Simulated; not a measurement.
# Ta8Se16Pb8, r2SCAN: a self-consistent calculation at fixed positions

Program: an electronic-structure code (development build), plane waves with its own PAW datasets. The cell is strained, with displaced atoms. It was generated, and needn't be a real material.

## Input

Lengths are in Å, energies in eV and positions fractional. Keys for the starting density, mixing and convergence are left out.

```yaml
crystal:
  lattice:
    - [6.748425, 0.000121, -9.170703]
    - [-3.374268, 5.843931, -0.000117]
    - [6.748226, -0.000363, 9.170556]
  atoms:
    - { symbol: Ta, position: [0.084497, 0.329055, 0.581362] }
    - { symbol: Ta, position: [0.084638, 0.833631, 0.587704] }
    - { symbol: Ta, position: [0.33711, 0.340702, 0.831651] }
    - { symbol: Ta, position: [0.33536, 0.839056, 0.832687] }
    - { symbol: Ta, position: [0.589291, 0.324168, 0.085115] }
    - { symbol: Ta, position: [0.586651, 0.835922, 0.081272] }
    - { symbol: Ta, position: [0.838627, 0.332131, 0.335964] }
    - { symbol: Ta, position: [0.834428, 0.833432, 0.343259] }
    - { symbol: Se, position: [0.097727, 0.99457, 0.406681] }
    - { symbol: Se, position: [0.099502, 0.502606, 0.399029] }
    - { symbol: Se, position: [0.342176, 0.991712, 0.658371] }
    - { symbol: Se, position: [0.338189, 0.490716, 0.647771] }
    - { symbol: Se, position: [0.594061, 0.995965, 0.900531] }
    - { symbol: Se, position: [0.597915, 0.509628, 0.914267] }
    - { symbol: Se, position: [0.845819, 0.998139, 0.157067] }
    - { symbol: Se, position: [0.838837, 0.50672, 0.159501] }
    - { symbol: Se, position: [0.157684, 0.999678, 0.849185] }
    - { symbol: Se, position: [0.160171, 0.510798, 0.850789] }
    - { symbol: Se, position: [0.404442, 0.004986, 0.097204] }
    - { symbol: Se, position: [0.406843, 0.510155, 0.091707] }
    - { symbol: Se, position: [0.6549, 0.002733, 0.344496] }
    - { symbol: Se, position: [0.658805, 0.507076, 0.347674] }
    - { symbol: Se, position: [0.902673, 0.005512, 0.597159] }
    - { symbol: Se, position: [0.895965, 0.49144, 0.595097] }
    - { symbol: Pb, position: [0.998595, 0.001028, 0.994384] }
    - { symbol: Pb, position: [0.994847, 0.495829, 0.994039] }
    - { symbol: Pb, position: [0.256427, 0.002308, 0.251244] }
    - { symbol: Pb, position: [0.250077, 0.495065, 0.244809] }
    - { symbol: Pb, position: [0.499804, 0.99699, 0.498051] }
    - { symbol: Pb, position: [0.501805, 0.501482, 0.50267] }
    - { symbol: Pb, position: [0.748931, 0.004859, 0.755166] }
    - { symbol: Pb, position: [0.755751, 0.487032, 0.750761] }
kpoints:
  mp_grid: { grid: [2, 3, 2], shift: [0.0, 0.5, 0.0] }
magnetization:
  spin_polarized: false
scf:
  occupations: { method: fermi_dirac, width: 0.0777 }
  lower_state_search: "off"
hamiltonian:
  pseudopotentials: { kind: paw }
  xc: r2scan
basis:
  ecutwfc: 500
```

## Result

- Free energy: -262592.7506 eV per cell, -8206.0235 eV per atom (its zero depends on the PAW datasets)
- Energy extrapolated to zero smearing: -262592.6345 eV per cell
- Valence electrons: 472
- k-points at the start of the run: 8
- Spin: not polarised

Electrons near each atom are the smooth valence density's integral over a sphere (radii in Å: Ta 1.40, Se 1.40, Pb 1.40). The spheres may overlap, only waves up to 11 Å⁻¹ are summed, and the values aren't ionic charges.

| Atom | Electrons |
|---|---|
| Ta 1 | 11.18 |
| Ta 2 | 11.18 |
| Ta 3 | 11.22 |
| Ta 4 | 11.28 |
| Ta 5 | 11.26 |
| Ta 6 | 11.28 |
| Ta 7 | 11.23 |
| Ta 8 | 11.28 |
| Se 9 | 15.27 |
| Se 10 | 15.23 |
| Se 11 | 15.34 |
| Se 12 | 15.31 |
| Se 13 | 15.33 |
| Se 14 | 15.33 |
| Se 15 | 15.27 |
| Se 16 | 15.34 |
| Se 17 | 15.27 |
| Se 18 | 15.25 |
| Se 19 | 15.28 |
| Se 20 | 15.26 |
| Se 21 | 15.28 |
| Se 22 | 15.29 |
| Se 23 | 15.29 |
| Se 24 | 15.26 |
| Pb 25 | 12.01 |
| Pb 26 | 12.01 |
| Pb 27 | 12.01 |
| Pb 28 | 12.01 |
| Pb 29 | 12.01 |
| Pb 30 | 12.00 |
| Pb 31 | 12.04 |
| Pb 32 | 12.04 |

Long-wave Fourier components of the smooth valence density, as the integral over the cell of the density times exp(-iG·r), in electrons:

| h k l | d, Å | Re | Im |
|---|---|---|---|
| 1 0 0 | 9.857 | -0.82 | 1.22 |
| 0 0 1 | 9.857 | 0.37 | 0.29 |
| 1 0 -1 | 9.171 | -82.0 | -1.14 |
| 0 1 -1 | 6.333 | -0.76 | 0.23 |
| 1 -1 0 | 6.333 | -2.44 | 0.78 |
| 1 -1 1 | 5.844 | -1.17 | -1.74 |
| 1 0 1 | 5.844 | -0.58 | 0.86 |
| 0 1 0 | 5.844 | 1.08 | 0.82 |
| 2 0 -1 | 5.418 | 3.36 | -0.94 |
| 1 0 -2 | 5.417 | -1.05 | -1.85 |
| 0 1 -2 | 4.928 | 0.36 | 0.14 |
| 2 0 0 | 4.928 | -7.20 | 1.96 |
| 2 -1 0 | 4.928 | 1.65 | -1.48 |
| 1 1 -1 | 4.928 | -1.07 | -2.80 |

This state isn't known to be the ground state.
